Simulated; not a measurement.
# Bi4Ba4S16B4, PBE: a self-consistent calculation at fixed positions

Program: an electronic-structure code (development build), plane waves with its own PAW datasets. The cell is a slab in vacuum. It was generated, and needn't be a real material.

## Input

Lengths are in Å, energies in eV and positions fractional. Keys for the starting density, mixing and convergence are left out.

```yaml
crystal:
  lattice:
    - [8.352877, 0.0, 0.0]
    - [1.504267, 7.237572, 0.0]
    - [0.0, 0.0, 28.08881694]
  atoms:
    - { symbol: Bi, position: [0.65466, 0.305687, 0.48203948] }
    - { symbol: Bi, position: [0.384733, 0.362824, 0.68384361] }
    - { symbol: Bi, position: [0.817269, 0.803877, 0.50153863] }
    - { symbol: Bi, position: [0.528355, 0.851099, 0.69738847] }
    - { symbol: Ba, position: [0.566155, 0.720263, 0.35159492] }
    - { symbol: Ba, position: [0.278738, 0.77327, 0.55452327] }
    - { symbol: Ba, position: [0.192995, 0.350685, 0.42386699] }
    - { symbol: Ba, position: [0.901349, 0.401633, 0.62508439] }
    - { symbol: S, position: [0.465767, 0.583429, 0.45548069] }
    - { symbol: S, position: [0.196863, 0.65721, 0.65730369] }
    - { symbol: S, position: [0.31265, 0.449802, 0.31794613] }
    - { symbol: S, position: [0.997572, 0.531169, 0.52073908] }
    - { symbol: S, position: [0.815516, 0.345283, 0.3772133] }
    - { symbol: S, position: [0.516009, 0.400202, 0.5837326] }
    - { symbol: S, position: [0.938164, 0.703935, 0.3924289] }
    - { symbol: S, position: [0.659584, 0.757875, 0.599649] }
    - { symbol: S, position: [0.726535, 0.057592, 0.30261154] }
    - { symbol: S, position: [0.411921, 0.141888, 0.5135465] }
    - { symbol: S, position: [0.197915, 0.951728, 0.36547951] }
    - { symbol: S, position: [0.906368, 0.012668, 0.56558253] }
    - { symbol: S, position: [0.056168, 0.977231, 0.46385165] }
    - { symbol: S, position: [0.773478, 0.056617, 0.67122028] }
    - { symbol: S, position: [0.581269, 0.102162, 0.40147194] }
    - { symbol: S, position: [0.282945, 0.149936, 0.61536272] }
    - { symbol: B, position: [0.702715, 0.169873, 0.36644372] }
    - { symbol: B, position: [0.422223, 0.210907, 0.57152204] }
    - { symbol: B, position: [0.058968, 0.888006, 0.40564798] }
    - { symbol: B, position: [0.755326, 0.933571, 0.61276961] }
kpoints:
  mp_grid: { grid: [3, 3, 1], shift: [0.5, 0.0, 0.0] }
magnetization:
  spin_polarized: false
scf:
  occupations: { method: fermi_dirac }
  lower_state_search: "off"
hamiltonian:
  pseudopotentials: { kind: paw }
  xc: pbe
efield:
  axis: 3
  dipole_correction: true
  amplitude: -0.195
basis:
  ecutwfc: 420
```

## Result

- Free energy: -88456.8223 eV per cell, -3159.1722 eV per atom (its zero depends on the PAW datasets)
- Energy extrapolated to zero smearing: -88456.5217 eV per cell
- Valence electrons: 208
- k-points at the start of the run: 5
- Spin: not polarised

Electrons near each atom are the smooth valence density's integral over a sphere (radii in Å: Bi 1.40, Ba 1.40, S 1.32, B 1.15). The spheres may overlap, only waves up to 11 Å⁻¹ are summed, and the values aren't ionic charges.

| Atom | Electrons |
|---|---|
| Bi 1 | 12.71 |
| Bi 2 | 12.69 |
| Bi 3 | 12.83 |
| Bi 4 | 12.63 |
| Ba 5 | 7.32 |
| Ba 6 | 7.34 |
| Ba 7 | 7.33 |
| Ba 8 | 7.31 |
| S 9 | 5.31 |
| S 10 | 5.21 |
| S 11 | 4.91 |
| S 12 | 5.41 |
| S 13 | 5.44 |
| S 14 | 5.53 |
| S 15 | 5.35 |
| S 16 | 5.60 |
| S 17 | 5.13 |
| S 18 | 5.60 |
| S 19 | 5.44 |
| S 20 | 5.41 |
| S 21 | 5.52 |
| S 22 | 5.34 |
| S 23 | 5.74 |
| S 24 | 5.48 |
| B 25 | 3.66 |
| B 26 | 3.57 |
| B 27 | 3.40 |
| B 28 | 3.19 |

Long-wave Fourier components of the smooth valence density, as the integral over the cell of the density times exp(-iG·r), in electrons:

| h k l | d, Å | Re | Im |
|---|---|---|---|
| 0 0 1 | 28.089 | -152 | 17.8 |
| 0 0 2 | 14.044 | 39.7 | -11.8 |
| 0 0 3 | 9.363 | 28.0 | -9.37 |
| 1 0 0 | 8.178 | -25.6 | 13.9 |
| 1 0 1 | 7.852 | 16.3 | -28.1 |
| 1 0 -1 | 7.852 | 2.52 | 1.33 |
| 0 1 0 | 7.238 | 3.55 | -0.64 |
| 1 0 2 | 7.067 | 11.4 | 22.5 |
| 1 0 -2 | 7.067 | 23.1 | 1.92 |
| 0 0 4 | 7.022 | -17.6 | 17.5 |
| 0 1 1 | 7.009 | -3.74 | 0.69 |
| 0 1 -1 | 7.009 | 0.98 | 1.41 |
| 0 1 2 | 6.434 | 0.11 | -0.27 |
| 0 1 -2 | 6.434 | -2.84 | -1.40 |

This state isn't known to be the ground state.
